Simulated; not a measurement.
# F6MgPd, r2SCAN: a self-consistent calculation at fixed positions

Program: an electronic-structure code (development build), plane waves with its own PAW datasets. The cell is strained, with displaced atoms. It was generated, and needn't be a real material.

## Input

Lengths are in Å, energies in eV and positions fractional. Keys for the starting density, mixing and convergence are left out.

```yaml
crystal:
  lattice:
    - [2.425521, 4.46555, 0.134403]
    - [-2.63916, 4.588895, 0.040677]
    - [0.15578, -2.926944, 4.373866]
  atoms:
    - { symbol: F, position: [0.250842, 0.632706, 0.770994] }
    - { symbol: F, position: [0.916011, 0.237851, 0.77543] }
    - { symbol: F, position: [0.626117, 0.905963, 0.770116] }
    - { symbol: F, position: [0.741124, 0.383796, 0.21736] }
    - { symbol: F, position: [0.083883, 0.74496, 0.216996] }
    - { symbol: F, position: [0.367209, 0.093602, 0.221075] }
    - { symbol: Mg, position: [0.485492, 0.484548, 0.482071] }
    - { symbol: Pd, position: [0.997348, 0.006597, 0.000801] }
kpoints:
  mp_grid: { grid: [4, 4, 4], shift: [0.0, 0.0, 0.0] }
magnetization:
  spin_polarized: false
scf:
  occupations: { method: fermi_dirac }
  lower_state_search: "off"
hamiltonian:
  pseudopotentials: { kind: paw }
  xc: r2scan
basis:
  ecutwfc: 500
```

## Result

- Free energy: -13771.4910 eV per cell, -1721.4364 eV per atom (its zero depends on the PAW datasets)
- Energy extrapolated to zero smearing: -13771.4910 eV per cell
- Valence electrons: 70
- k-points at the start of the run: 36
- Spin: not polarised

Electrons near each atom are the smooth valence density's integral over a sphere (radii in Å: F 0.96, Mg 1.40, Pd 1.40). The spheres may overlap, only waves up to 11 Å⁻¹ are summed, and the values aren't ionic charges.

| Atom | Electrons |
|---|---|
| F 1 | 6.79 |
| F 2 | 6.73 |
| F 3 | 6.72 |
| F 4 | 6.79 |
| F 5 | 6.71 |
| F 6 | 6.76 |
| Mg 7 | 9.23 |
| Pd 8 | 18.39 |

Long-wave Fourier components of the smooth valence density, as the integral over the cell of the density times exp(-iG·r), in electrons:

| h k l | d, Å | Re | Im |
|---|---|---|---|
| 0 0 1 | 4.427 | 12.5 | -0.78 |
| 0 1 0 | 4.251 | 7.73 | -0.81 |
| 1 1 -1 | 4.226 | 7.45 | -1.77 |
| 1 0 0 | 4.178 | 7.67 | -0.69 |
| 1 1 0 | 3.811 | 23.8 | 0.99 |
| 0 1 -1 | 3.755 | 23.8 | -1.79 |
| 1 0 -1 | 3.539 | 23.2 | 0.04 |
| 1 0 1 | 2.704 | 15.0 | 1.63 |
| 0 1 1 | 2.656 | 14.1 | 1.69 |
| 1 2 -1 | 2.647 | 3.37 | 0.11 |
| 1 1 -2 | 2.625 | 14.1 | -0.32 |
| 2 1 -1 | 2.535 | -0.52 | 1.11 |
| 1 -1 0 | 2.529 | 3.25 | 0.23 |
| 1 1 1 | 2.333 | 2.91 | -1.71 |

This state isn't known to be the ground state.
